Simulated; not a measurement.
# Se6Tl2Fe4, r2SCAN: a self-consistent calculation at fixed positions

Program: an electronic-structure code (development build), plane waves with its own PAW datasets. The cell is a crystal's, with a point defect. It was generated, and needn't be a real material. It carries a charge of -2 e.

## Input

Lengths are in Å, energies in eV and positions fractional. Keys for the starting density, mixing and convergence are left out.

```yaml
crystal:
  lattice:
    - [4.652077, 5.6119, -0.040694]
    - [4.640641, -5.602241, -0.028882]
    - [0.041456, 0.005945, -5.559342]
  atoms:
    - { symbol: Se, position: [0.673353, 0.334596, 0.752802] }
    - { symbol: Tl, position: [0.343559, 0.658135, 0.251082] }
    - { symbol: Fe, position: [0.849542, 0.850329, 0.991034] }
    - { symbol: Fe, position: [0.143071, 0.139249, 0.505665] }
    - { symbol: Fe, position: [0.144133, 0.138255, 0.993155] }
    - { symbol: Fe, position: [0.855533, 0.852827, 0.522885] }
    - { symbol: Se, position: [0.121266, 0.873627, 0.748147] }
    - { symbol: Se, position: [0.87841, 0.126348, 0.246776] }
    - { symbol: Se, position: [0.592464, 0.830459, 0.735925] }
    - { symbol: Tl, position: [0.399742, 0.165643, 0.238181] }
    - { symbol: Se, position: [0.840826, 0.605284, 0.257569] }
    - { symbol: Se, position: [0.158007, 0.392356, 0.753213] }
kpoints:
  mp_grid: { grid: [3, 3, 3], shift: [0.0, 0.5, 0.5] }
magnetization:
  spin_polarized: false
scf:
  occupations: { method: fermi_dirac }
  lower_state_search: "off"
hamiltonian:
  pseudopotentials: { kind: paw }
  xc: r2scan
total_charge: -2
basis:
  ecutwfc: 500
```

## Result

- Free energy: -73708.4760 eV per cell, -6142.3730 eV per atom (its zero depends on the PAW datasets)
- Energy extrapolated to zero smearing: -73708.2824 eV per cell
- Valence electrons: 188
- k-points at the start of the run: 14
- Spin: not polarised

Electrons near each atom are the smooth valence density's integral over a sphere (radii in Å: Se 1.40, Tl 1.40, Fe 1.40). The spheres may overlap, only waves up to 11 Å⁻¹ are summed, and the values aren't ionic charges.

| Atom | Electrons |
|---|---|
| Se 1 | 14.78 |
| Tl 2 | 11.17 |
| Fe 3 | 15.94 |
| Fe 4 | 16.08 |
| Fe 5 | 16.18 |
| Fe 6 | 16.09 |
| Se 7 | 15.39 |
| Se 8 | 15.19 |
| Se 9 | 15.17 |
| Tl 10 | 11.55 |
| Se 11 | 15.12 |
| Se 12 | 15.15 |

Long-wave Fourier components of the smooth valence density, as the integral over the cell of the density times exp(-iG·r), in electrons:

| h k l | d, Å | Re | Im |
|---|---|---|---|
| 1 0 0 | 7.162 | 39.2 | 5.76 |
| 0 1 0 | 7.148 | 33.7 | 0.61 |
| 1 -1 0 | 5.607 | 51.0 | 0.00 |
| 0 0 1 | 5.559 | -0.43 | 11.4 |
| 1 1 0 | 4.646 | -9.74 | -4.05 |
| 1 0 1 | 4.419 | 6.43 | -2.95 |
| 0 1 1 | 4.410 | -4.01 | -0.09 |
| 0 1 -1 | 4.367 | 4.05 | -4.78 |
| 1 0 -1 | 4.364 | -6.79 | 1.16 |
| 1 -1 1 | 3.952 | -2.41 | -0.12 |
| 1 -1 -1 | 3.943 | 2.33 | -1.15 |
| 1 1 1 | 3.591 | -0.35 | 0.79 |
| 2 0 0 | 3.581 | -24.3 | -6.27 |
| 0 2 0 | 3.574 | -26.0 | 5.45 |

This state isn't known to be the ground state. Spin polarisation was switched off, and a magnetic state may lie much lower.
